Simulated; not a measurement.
# Ga2Ni4Hf2, r2SCAN: a self-consistent calculation at fixed positions

Program: an electronic-structure code (development build), plane waves with its own PAW datasets. The cell is disordered. It was generated, and needn't be a real material.

## Input

Lengths are in Å, energies in eV and positions fractional. Keys for the starting density, mixing and convergence are left out.

```yaml
crystal:
  lattice:
    - [4.855987, 0.42529, -0.334659]
    - [-0.374521, 4.516792, -0.645273]
    - [-0.241598, 0.581192, 4.969735]
  atoms:
    - { symbol: Ga, position: [0.72252, 0.003972, 0.116144] }
    - { symbol: Ga, position: [0.264547, 0.520625, 0.616709] }
    - { symbol: Ni, position: [0.143986, 0.357392, 0.193562] }
    - { symbol: Ni, position: [0.169684, 0.863143, 0.144013] }
    - { symbol: Ni, position: [0.897001, 0.341087, 0.785498] }
    - { symbol: Ni, position: [0.980417, 0.909835, 0.538083] }
    - { symbol: Hf, position: [0.662998, 0.50916, 0.326143] }
    - { symbol: Hf, position: [0.489146, 0.016727, 0.636085] }
kpoints:
  mp_grid: { grid: [4, 4, 4], shift: [0.0, 0.5, 0.5] }
magnetization:
  spin_polarized: false
scf:
  occupations: { method: fermi_dirac }
  lower_state_search: "off"
hamiltonian:
  pseudopotentials: { kind: paw }
  xc: r2scan
basis:
  ecutwfc: 500
```

## Result

- Free energy: -62426.2548 eV per cell, -7803.2819 eV per atom (its zero depends on the PAW datasets)
- Energy extrapolated to zero smearing: -62426.1624 eV per cell
- Valence electrons: 150
- k-points at the start of the run: 32
- Spin: not polarised

Electrons near each atom are the smooth valence density's integral over a sphere (radii in Å: Ga 1.40, Ni 1.38, Hf 1.40). The spheres may overlap, only waves up to 11 Å⁻¹ are summed, and the values aren't ionic charges.

| Atom | Electrons |
|---|---|
| Ga 1 | 12.73 |
| Ga 2 | 12.84 |
| Ni 3 | 18.08 |
| Ni 4 | 17.88 |
| Ni 5 | 18.01 |
| Ni 6 | 18.19 |
| Hf 7 | 24.38 |
| Hf 8 | 24.36 |

Long-wave Fourier components of the smooth valence density, as the integral over the cell of the density times exp(-iG·r), in electrons:

| h k l | d, Å | Re | Im |
|---|---|---|---|
| 0 0 1 | 4.980 | -21.2 | -11.2 |
| 1 0 0 | 4.858 | 10.3 | 2.07 |
| 0 1 0 | 4.577 | 5.22 | -5.04 |
| 1 0 -1 | 3.677 | 14.1 | 0.54 |
| 0 1 -1 | 3.404 | -9.55 | -21.8 |
| 1 1 0 | 3.352 | 2.68 | -4.73 |
| 0 1 1 | 3.337 | 9.36 | 6.28 |
| 1 -1 0 | 3.312 | -12.2 | -0.07 |
| 1 0 1 | 3.308 | 10.6 | -7.84 |
| 1 1 -1 | 2.901 | 3.36 | 5.68 |
| 1 -1 -1 | 2.834 | 0.11 | 39.9 |
| 1 -1 1 | 2.687 | -21.1 | -16.3 |
| 1 1 1 | 2.674 | -5.77 | -17.3 |
| 0 0 2 | 2.490 | -21.5 | -39.1 |

This state isn't known to be the ground state. Spin polarisation was switched off, and a magnetic state may lie much lower.
